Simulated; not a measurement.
# Zn4P6Y4Au2, PBEsol: a self-consistent calculation at fixed positions

Program: an electronic-structure code (development build), plane waves with its own PAW datasets. The cell is a known structure type with other elements put in, then strained and with its atoms displaced. It was generated, and needn't be a real material.

## Input

Lengths are in Å, energies in eV and positions fractional. Keys for the starting density, mixing and convergence are left out.

```yaml
crystal:
  lattice:
    - [2.034116, 3.493245, -0.049152]
    - [-1.985237, 3.465025, -0.08352]
    - [0.182249, -0.406188, 21.218666]
  atoms:
    - { symbol: Zn, position: [0.251933, 0.40375, 0.548195] }
    - { symbol: Zn, position: [0.56245, 0.691252, 0.047168] }
    - { symbol: Zn, position: [0.311106, 0.341499, 0.94924] }
    - { symbol: Zn, position: [0.613656, 0.661852, 0.462245] }
    - { symbol: P, position: [0.315191, 0.349517, 0.736765] }
    - { symbol: P, position: [0.695845, 0.783582, 0.239818] }
    - { symbol: "Y", position: [0.965268, 0.032435, 0.663839] }
    - { symbol: "Y", position: [0.140867, 0.942613, 0.156769] }
    - { symbol: "Y", position: [0.004122, 0.961261, 0.843144] }
    - { symbol: "Y", position: [0.003025, 0.012131, 0.335186] }
    - { symbol: P, position: [0.260709, 0.356333, 0.07584] }
    - { symbol: P, position: [0.688659, 0.664089, 0.574806] }
    - { symbol: P, position: [0.378061, 0.322403, 0.425073] }
    - { symbol: P, position: [0.605264, 0.675522, 0.931476] }
    - { symbol: Au, position: [0.327818, 0.298458, 0.251477] }
    - { symbol: Au, position: [0.713398, 0.675254, 0.759788] }
kpoints:
  mp_grid: { grid: [5, 5, 1], shift: [0.0, 0.5, 0.5] }
magnetization:
  spin_polarized: false
scf:
  occupations: { method: cold, width: 0.2167 }
  lower_state_search: "off"
hamiltonian:
  pseudopotentials: { kind: paw }
  xc: pbesol
basis:
  ecutwfc: 420
```

## Result

- Free energy: -58764.7686 eV per cell, -3672.7980 eV per atom (its zero depends on the PAW datasets)
- Energy extrapolated to zero smearing: -58764.7551 eV per cell
- Valence electrons: 160
- k-points at the start of the run: 13
- Spin: not polarised

Electrons near each atom are the smooth valence density's integral over a sphere (radii in Å: Zn 1.40, P 1.39, Y 1.40, Au 1.40). The spheres may overlap, only waves up to 11 Å⁻¹ are summed, and the values aren't ionic charges.

| Atom | Electrons |
|---|---|
| Zn 1 | 11.55 |
| Zn 2 | 11.55 |
| Zn 3 | 11.53 |
| Zn 4 | 11.52 |
| P 5 | 5.18 |
| P 6 | 6.47 |
| Y 7 | 9.00 |
| Y 8 | 9.14 |
| Y 9 | 9.00 |
| Y 10 | 8.96 |
| P 11 | 4.73 |
| P 12 | 4.87 |
| P 13 | 4.70 |
| P 14 | 4.76 |
| Au 15 | 18.78 |
| Au 16 | 18.41 |

Long-wave Fourier components of the smooth valence density, as its integral over the cell times exp(-iG·r), in electrons:

| h k l | d, Å | Re | Im |
|---|---|---|---|
| 0 0 1 | 21.205 | 1.58 | 0.73 |
| 0 0 2 | 10.602 | -13.2 | 0.02 |
| 0 0 3 | 7.068 | -3.60 | 2.30 |
| 0 0 4 | 5.301 | 30.6 | -3.32 |
| 0 0 5 | 4.241 | -2.90 | 0.26 |
| 0 0 6 | 3.534 | -20.6 | 4.22 |
| 1 0 0 | 3.502 | -12.2 | -10.9 |
| 1 1 0 | 3.477 | -15.6 | -3.08 |
| 0 1 0 | 3.458 | -12.2 | 5.13 |
| 1 0 -1 | 3.457 | 15.9 | -12.6 |
| 1 0 1 | 3.453 | -25.5 | 2.16 |
| 1 1 -1 | 3.452 | -5.04 | -1.16 |
| 0 1 -1 | 3.431 | 17.8 | 8.07 |
| 1 1 1 | 3.410 | 5.78 | -4.28 |

This state isn't known to be the ground state.
